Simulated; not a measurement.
# O6B2Gd2, PBE: a self-consistent calculation at fixed positions

Program: an electronic-structure code (development build), plane waves with its own PAW datasets. The cell is a crystal's, with a point defect. It was generated, and needn't be a real material.

## Input

Lengths are in Å, energies in eV and positions fractional. Keys for the starting density, mixing and convergence are left out.

```yaml
crystal:
  lattice:
    - [2.130316, 3.555376, 0.018977]
    - [-1.99252, 3.47582, 0.066848]
    - [-0.099942, 0.103451, 8.482323]
  atoms:
    - { symbol: O, position: [0.161007, 0.141962, 0.247754] }
    - { symbol: O, position: [0.85045, 0.300206, 0.751789] }
    - { symbol: O, position: [0.713387, 0.146596, 0.250943] }
    - { symbol: O, position: [0.858626, 0.837007, 0.743469] }
    - { symbol: O, position: [0.162908, 0.684042, 0.24763] }
    - { symbol: B, position: [0.305706, 0.843617, 0.753157] }
    - { symbol: O, position: [0.328849, 0.33759, 0.249737] }
    - { symbol: B, position: [0.65919, 0.67338, 0.748798] }
    - { symbol: Gd, position: [0.993998, 0.012144, 0.001249] }
    - { symbol: Gd, position: [0.001787, 0.003258, 0.494771] }
kpoints:
  mp_grid: { grid: [5, 5, 2], shift: [0.0, 0.5, 0.5] }
magnetization:
  spin_polarized: false
scf:
  occupations: { method: fermi_dirac }
  lower_state_search: "off"
hamiltonian:
  pseudopotentials: { kind: paw }
  xc: pbe
basis:
  ecutwfc: 420
```

## Result

- Free energy: -22347.7410 eV per cell, -2234.7741 eV per atom (its zero depends on the PAW datasets)
- Energy extrapolated to zero smearing: -22346.9701 eV per cell
- Valence electrons: 78
- k-points at the start of the run: 25
- Spin: not polarised

Electrons near each atom are the smooth valence density's integral over a sphere (radii in Å: O 0.95, B 1.15, Gd 1.40). The spheres may overlap, only waves up to 11 Å⁻¹ are summed, and the values aren't ionic charges.

| Atom | Electrons |
|---|---|
| O 1 | 6.11 |
| O 2 | 5.97 |
| O 3 | 5.87 |
| O 4 | 5.99 |
| O 5 | 6.29 |
| B 6 | 3.39 |
| O 7 | 6.75 |
| B 8 | 6.02 |
| Gd 9 | 16.05 |
| Gd 10 | 16.04 |

Long-wave Fourier components of the smooth valence density, as the integral over the cell of the density times exp(-iG·r), in electrons:

| h k l | d, Å | Re | Im |
|---|---|---|---|
| 0 0 1 | 8.479 | 0.02 | -6.65 |
| 0 0 2 | 4.239 | -8.35 | 0.16 |
| 1 0 0 | 3.616 | 30.4 | 0.42 |
| 1 1 0 | 3.513 | 27.4 | 3.68 |
| 0 1 0 | 3.494 | 26.8 | -5.45 |
| 1 0 -1 | 3.336 | 14.4 | -1.66 |
| 1 0 1 | 3.317 | -14.4 | 2.18 |
| 1 1 1 | 3.275 | 8.86 | -1.44 |
| 0 1 1 | 3.269 | -9.10 | -1.75 |
| 1 1 -1 | 3.217 | -8.48 | 0.72 |
| 0 1 -1 | 3.194 | 8.67 | 0.15 |
| 0 0 3 | 2.826 | 0.08 | 4.48 |
| 1 0 -2 | 2.763 | 14.2 | -0.21 |
| 0 1 2 | 2.741 | 17.6 | 3.63 |

This state isn't known to be the ground state. Spin polarisation was switched off, and a magnetic state may lie much lower.
